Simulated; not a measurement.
# Cr2Zn2, LDA: a self-consistent calculation at fixed positions

Program: an electronic-structure code (development build), plane waves with its own PAW datasets. The cell is a known structure type with other elements put in, at an estimated volume. It was generated, and needn't be a real material.

## Input

Lengths are in Å, energies in eV and positions fractional. Keys for the starting density, mixing and convergence are left out.

```yaml
crystal:
  lattice:
    - [3.184847, 0.0, 0.0]
    - [-1.592424, 2.758163, 0.0]
    - [0.0, 0.0, 5.314853]
  atoms:
    - { symbol: Cr, position: [0.0, 0.0, 0.0] }
    - { symbol: Cr, position: [0.0, 0.0, 0.5] }
    - { symbol: Zn, position: [0.33333, 0.66667, 0.25] }
    - { symbol: Zn, position: [0.66666, 0.33333, 0.75] }
kpoints:
  mp_grid: { grid: [6, 6, 4], shift: [0.0, 0.0, 0.5] }
magnetization:
  spin_polarized: false
scf:
  occupations: { method: gaussian, width: 0.0394 }
  lower_state_search: "off"
hamiltonian:
  pseudopotentials: { kind: paw }
  xc: lda
basis:
  ecutwfc: 420
```

## Result

- Free energy: -13132.9551 eV per cell, -3283.2388 eV per atom (its zero depends on the PAW datasets)
- Energy extrapolated to zero smearing: -13132.9529 eV per cell
- Valence electrons: 52
- k-points at the start of the run: 14
- Spin: not polarised

Electrons near each atom are the smooth valence density's integral over a sphere (radii in Å: Cr 1.40, Zn 1.40). The spheres may overlap, only waves up to 11 Å⁻¹ are summed, and the values aren't ionic charges.

| Atom | Electrons |
|---|---|
| Cr 1 | 14.05 |
| Cr 2 | 14.05 |
| Zn 3 | 12.43 |
| Zn 4 | 12.43 |

Long-wave Fourier components of the smooth valence density, as its integral over the cell times exp(-iG·r), in electrons:

| h k l | d, Å | Re | Im |
|---|---|---|---|
| 0 1 0 | 2.758 | 9.74 | 0.00 |
| 1 -1 0 | 2.758 | 9.74 | 0.00 |
| 1 0 0 | 2.758 | 9.74 | 0.00 |
| 0 0 2 | 2.657 | 1.51 | 0.00 |
| 0 1 1 | 2.448 | 12.8 | 0.00 |
| 0 1 -1 | 2.448 | -12.8 | 0.00 |
| 1 -1 1 | 2.448 | 12.8 | 0.00 |
| 1 -1 -1 | 2.448 | -12.8 | 0.00 |
| 1 0 1 | 2.448 | -12.8 | 0.00 |
| 1 0 -1 | 2.448 | 12.8 | 0.00 |
| 0 1 2 | 1.914 | 18.5 | 0.00 |
| 0 1 -2 | 1.914 | 18.5 | 0.00 |
| 1 0 2 | 1.914 | 18.5 | 0.00 |
| 1 0 -2 | 1.914 | 18.5 | 0.00 |

This state isn't known to be the ground state.
